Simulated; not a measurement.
# Ag2Cu2S4, r2SCAN with spin-orbit coupling: a self-consistent calculation at fixed positions

Program: an electronic-structure code (development build), plane waves with its own PAW datasets. The cell is a known structure type with other elements put in, at an estimated volume. It was generated, and needn't be a real material.

## Input

Lengths are in Å, energies in eV and positions fractional. Keys for the starting density, mixing and convergence are left out.

```yaml
crystal:
  lattice:
    - [1.748178, 3.027926, 0.0]
    - [-1.748178, 3.027926, 0.0]
    - [0.0, -4.037236, 13.649926]
  atoms:
    - { symbol: Ag, position: [0.156, 0.156, 0.234] }
    - { symbol: Ag, position: [0.156, 0.156, 0.734] }
    - { symbol: Cu, position: [0.0, 0.0, 0.0], spin: 1, spin_axis: [0.0, -0.28362, 0.95894] }
    - { symbol: Cu, position: [0.0, 0.0, 0.5], spin: 1, spin_axis: [0.0, -0.28362, 0.95894] }
    - { symbol: S, position: [0.2713, 0.2713, 0.40695] }
    - { symbol: S, position: [0.2713, 0.2713, 0.90695] }
    - { symbol: S, position: [0.7341, 0.7341, 0.10115] }
    - { symbol: S, position: [0.7341, 0.7341, 0.60115] }
kpoints:
  mp_grid: { grid: [6, 6, 2], shift: [0.5, 0.5, 0.5] }
magnetization:
  noncollinear: true
  spin_orbit: true
scf:
  occupations: { method: fermi_dirac }
hamiltonian:
  pseudopotentials: { kind: paw_fr }
  xc: r2scan
basis:
  ecutwfc: 500
```

## Result

- Free energy: -32073.8608 eV per cell, -4009.2326 eV per atom (its zero depends on the PAW datasets)
- Energy extrapolated to zero smearing: -32073.7601 eV per cell
- Valence electrons: 100
- k-points at the start of the run: 36
- Spin: spinor wavefunctions, with every site's spin moment under 0.01 μB

Electrons near each atom are the smooth valence density's integral over a sphere (radii in Å: Ag 1.40, Cu 1.40, S 1.32). The spheres may overlap, only waves up to 11 Å⁻¹ are summed, and the values aren't ionic charges.

| Atom | Electrons |
|---|---|
| Ag 1 | 18.04 |
| Ag 2 | 18.04 |
| Cu 3 | 18.68 |
| Cu 4 | 18.68 |
| S 5 | 5.33 |
| S 6 | 5.33 |
| S 7 | 5.31 |
| S 8 | 5.31 |

Long-wave Fourier components of the smooth valence density, as its integral over the cell times exp(-iG·r), in electrons:

| h k l | d, Å | Re | Im |
|---|---|---|---|
| 0 0 2 | 6.825 | 8.70 | -7.25 |
| 0 0 4 | 3.413 | 46.2 | 11.7 |
| 0 1 0 | 2.995 | 41.8 | -20.9 |
| 1 0 0 | 2.995 | 41.8 | -20.9 |
| 1 1 -2 | 2.995 | 41.8 | 20.9 |
| 0 1 -2 | 2.904 | 9.70 | 22.5 |
| 1 0 -2 | 2.904 | 9.70 | 22.5 |
| 1 1 0 | 2.904 | 9.65 | -22.5 |
| 0 1 2 | 2.606 | 17.9 | 15.4 |
| 1 0 2 | 2.606 | 17.9 | 15.4 |
| 1 1 -4 | 2.606 | 17.9 | -15.4 |
| 0 1 -4 | 2.435 | 26.4 | -21.1 |
| 1 0 -4 | 2.435 | 26.4 | -21.1 |
| 1 1 2 | 2.435 | 26.4 | 21.1 |

This state isn't known to be the ground state.
